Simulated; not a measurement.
# K4Mn2, a composed functional: a self-consistent calculation at fixed positions

Program: an electronic-structure code (development build), plane waves with its own PAW datasets. The cell is a known structure type with other elements put in, at an estimated volume. It was generated, and needn't be a real material.

## Input

Lengths are in Å, energies in eV and positions fractional. Keys for the starting density, mixing and convergence are left out.

```yaml
crystal:
  lattice:
    - [3.237224, 5.601378, 0.0]
    - [3.237224, -5.601378, 0.0]
    - [0.0, 0.0, -6.827599]
  symmetry: { detect: false, time_reversal: true }
  atoms:
    - { symbol: K, position: [0.6667, 0.3333, 0.75] }
    - { symbol: K, position: [0.3333, 0.6667, 0.25] }
    - { symbol: Mn, position: [0.3333, 0.6667, 0.75], spin: 4.5 }
    - { symbol: Mn, position: [0.6667, 0.3333, 0.25], spin: -4.5 }
    - { symbol: K, position: [0.0, 0.0, 0.0] }
    - { symbol: K, position: [0.0, 0.0, 0.5] }
kpoints:
  mp_grid: { grid: [2, 2, 2], shift: [0, 0, 0] }
magnetization:
  spin_polarized: true
scf:
  occupations: { method: fermi_dirac, width: 0.0747 }
hamiltonian:
  pseudopotentials: { kind: paw }
  xc:
    exchange: pbe
    correlation: pbe
    exx: { coeff: 0.303, omega: 0.217 }
basis:
  ecutwfc: 420
```

## Result

The hybrid ran on the mesh above. Its free energy and density were then corrected to a 3×3×3 mesh, by adding the change that a PBE run showed between the two meshes.

- Free energy: -13947.9520 eV per cell, -2324.6587 eV per atom (its zero depends on the PAW datasets)
- Valence electrons: 66
- k-points at the start of the run: 8
- Spin: collinear
- Total spin moment of the cell: about 0.0 μB

Electrons near each atom are the smooth valence density's integral over a sphere (radii in Å: K 1.40, Mn 1.40). The spheres may overlap, only waves up to 11 Å⁻¹ are summed, and the values aren't ionic charges. The spin moments are the program's own, from other spheres that don't overlap.

| Atom | Electrons | Spin moment, μB |
|---|---|---|
| K 1 | 7.86 | 0.01 |
| K 2 | 7.86 | -0.01 |
| Mn 3 | 13.55 | 5.11 |
| Mn 4 | 13.55 | -5.11 |
| K 5 | 7.84 | 0.00 |
| K 6 | 7.84 | 0.00 |

Long-wave Fourier components of the smooth valence density, as its integral over the cell times exp(-iG·r), in electrons:

| h k l | d, Å | Re | Im |
|---|---|---|---|
| 0 1 0 | 5.606 | -5.99 | -0.06 |
| 1 0 0 | 5.606 | -5.99 | -0.06 |
| 1 -1 0 | 5.601 | -6.01 | 0.00 |
| 0 1 1 | 4.332 | -9.82 | 0.02 |
| 0 1 -1 | 4.332 | 9.82 | -0.02 |
| 1 0 1 | 4.332 | 9.83 | -0.02 |
| 1 0 -1 | 4.332 | -9.82 | 0.02 |
| 1 -1 1 | 4.330 | -9.87 | 0.00 |
| 1 -1 -1 | 4.330 | 9.87 | 0.00 |
| 0 0 2 | 3.414 | -21.9 | 0.00 |
| 1 1 0 | 3.237 | 42.4 | -0.01 |
| 1 -2 0 | 3.235 | 42.5 | 0.01 |
| 2 -1 0 | 3.235 | 42.5 | -0.01 |
| 1 -2 1 | 2.923 | -0.01 | -0.10 |

This state isn't known to be the ground state.
